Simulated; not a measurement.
# Pt3In, r2SCAN: a self-consistent calculation at fixed positions

Program: an electronic-structure code (development build), plane waves with its own PAW datasets. The cell is a crystal's, with a point defect. It was generated, and needn't be a real material.

## Input

Lengths are in Å, energies in eV and positions fractional. Keys for the starting density, mixing and convergence are left out.

```yaml
crystal:
  lattice:
    - [-4.014775, 0.003219, -0.032789]
    - [0.032789, -0.044919, 3.999883]
    - [2.020563, 3.97421, 1.971417]
  atoms:
    - { symbol: Pt, position: [0.001543, 0.988754, 0.996042] }
    - { symbol: In, position: [0.495292, 0.507869, 0.994521] }
    - { symbol: Pt, position: [0.742557, 0.753103, 0.499138] }
    - { symbol: Pt, position: [0.247276, 0.243767, 0.499398] }
kpoints:
  mp_grid: { grid: [5, 5, 5], shift: [0.5, 0.0, 0.0] }
magnetization:
  spin_polarized: false
scf:
  occupations: { method: cold, width: 0.0116 }
  lower_state_search: "off"
hamiltonian:
  pseudopotentials: { kind: paw }
  xc: r2scan
basis:
  ecutwfc: 500
```

## Result

- Free energy: -43223.5411 eV per cell, -10805.8853 eV per atom (its zero depends on the PAW datasets)
- Energy extrapolated to zero smearing: -43223.5410 eV per cell
- Valence electrons: 67
- k-points at the start of the run: 63
- Spin: not polarised

Electrons near each atom are the smooth valence density's integral over a sphere (radii in Å: Pt 1.40, In 1.40). The spheres may overlap, only waves up to 11 Å⁻¹ are summed, and the values aren't ionic charges.

| Atom | Electrons |
|---|---|
| Pt 1 | 17.11 |
| In 2 | 11.65 |
| Pt 3 | 17.09 |
| Pt 4 | 17.08 |

Long-wave Fourier components of the smooth valence density, as its integral over the cell times exp(-iG·r), in electrons:

| h k l | d, Å | Re | Im |
|---|---|---|---|
| 0 0 1 | 3.998 | -4.16 | 0.53 |
| 0 1 0 | 3.609 | 4.64 | 1.34 |
| 1 0 0 | 3.589 | 3.54 | -0.39 |
| 1 0 -1 | 3.586 | 4.25 | -0.38 |
| 0 1 1 | 3.545 | 3.11 | 1.32 |
| 1 -1 -1 | 2.857 | -3.19 | -1.14 |
| 1 1 0 | 2.810 | -3.09 | -0.37 |
| 1 -1 0 | 2.343 | 30.3 | 0.16 |
| 1 1 -1 | 2.315 | 29.9 | 0.58 |
| 1 -1 -2 | 2.306 | 29.7 | -0.78 |
| 1 1 1 | 2.283 | 29.3 | 1.49 |
| 0 1 -1 | 2.241 | 1.72 | 0.83 |
| 1 0 1 | 2.222 | 2.39 | -0.23 |
| 1 0 -2 | 2.219 | 1.94 | -0.25 |

This state isn't known to be the ground state.
